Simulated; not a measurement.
# MoO6RuSr2, r2SCAN: a self-consistent calculation at fixed positions

Program: an electronic-structure code (development build), plane waves with its own PAW datasets. The cell is disordered. It was generated, and needn't be a real material.

## Input

Lengths are in Å, energies in eV and positions fractional. Keys for the starting density, mixing and convergence are left out.

```yaml
crystal:
  lattice:
    - [5.174871, -0.6151, 0.698393]
    - [-0.327568, 4.902201, 0.09958]
    - [0.547531, 0.1883, 5.354386]
  atoms:
    - { symbol: Mo, position: [0.122558, 0.788691, 0.106156] }
    - { symbol: O, position: [0.039955, 0.504372, 0.468044] }
    - { symbol: O, position: [0.436401, 0.527292, 0.084916] }
    - { symbol: O, position: [0.214217, 0.296239, 0.302833] }
    - { symbol: O, position: [0.689167, 0.635851, 0.320509] }
    - { symbol: O, position: [0.364683, 0.589752, 0.467085] }
    - { symbol: O, position: [0.764432, 0.577209, 0.010759] }
    - { symbol: Ru, position: [0.199384, 0.34947, 0.83528] }
    - { symbol: Sr, position: [0.87174, 0.906165, 0.639386] }
    - { symbol: Sr, position: [0.622557, 0.104246, 0.193428] }
kpoints:
  mp_grid: { grid: [4, 4, 4], shift: [0.0, 0.0, 0.5] }
magnetization:
  spin_polarized: false
scf:
  occupations: { method: gaussian, width: 0.0509 }
  lower_state_search: "off"
hamiltonian:
  pseudopotentials: { kind: paw }
  xc: r2scan
basis:
  ecutwfc: 500
```

## Result

- Free energy: -21358.1438 eV per cell, -2135.8144 eV per atom (its zero depends on the PAW datasets)
- Energy extrapolated to zero smearing: -21358.1384 eV per cell
- Valence electrons: 86
- k-points at the start of the run: 32
- Spin: not polarised

Electrons near each atom are the smooth valence density's integral over a sphere (radii in Å: Mo 1.40, O 0.95, Ru 1.40, Sr 1.40). The spheres may overlap, only waves up to 11 Å⁻¹ are summed, and the values aren't ionic charges.

| Atom | Electrons |
|---|---|
| Mo 1 | 12.57 |
| O 2 | 5.61 |
| O 3 | 5.63 |
| O 4 | 5.59 |
| O 5 | 5.66 |
| O 6 | 5.57 |
| O 7 | 5.67 |
| Ru 8 | 14.97 |
| Sr 9 | 8.24 |
| Sr 10 | 8.22 |

Long-wave Fourier components of the smooth valence density, as its integral over the cell times exp(-iG·r), in electrons:

| h k l | d, Å | Re | Im |
|---|---|---|---|
| 0 0 1 | 5.221 | 8.92 | -11.9 |
| 1 0 0 | 5.020 | 8.34 | -12.3 |
| 0 1 0 | 4.813 | -18.2 | 4.90 |
| 1 0 1 | 4.153 | 2.81 | 4.26 |
| 1 -1 0 | 3.874 | 13.0 | 7.71 |
| 0 1 1 | 3.716 | 6.86 | 0.18 |
| 0 1 -1 | 3.385 | -8.03 | -1.96 |
| 1 -1 1 | 3.291 | -8.73 | -1.99 |
| 1 0 -1 | 3.249 | -4.83 | -11.3 |
| 1 1 0 | 3.177 | -7.27 | 12.8 |
| 1 1 1 | 3.016 | 1.54 | -6.94 |
| 1 -1 -1 | 2.958 | 8.79 | -15.1 |
| 0 0 2 | 2.611 | 1.35 | -0.29 |
| 1 0 2 | 2.585 | 8.86 | 0.50 |

This state isn't known to be the ground state.
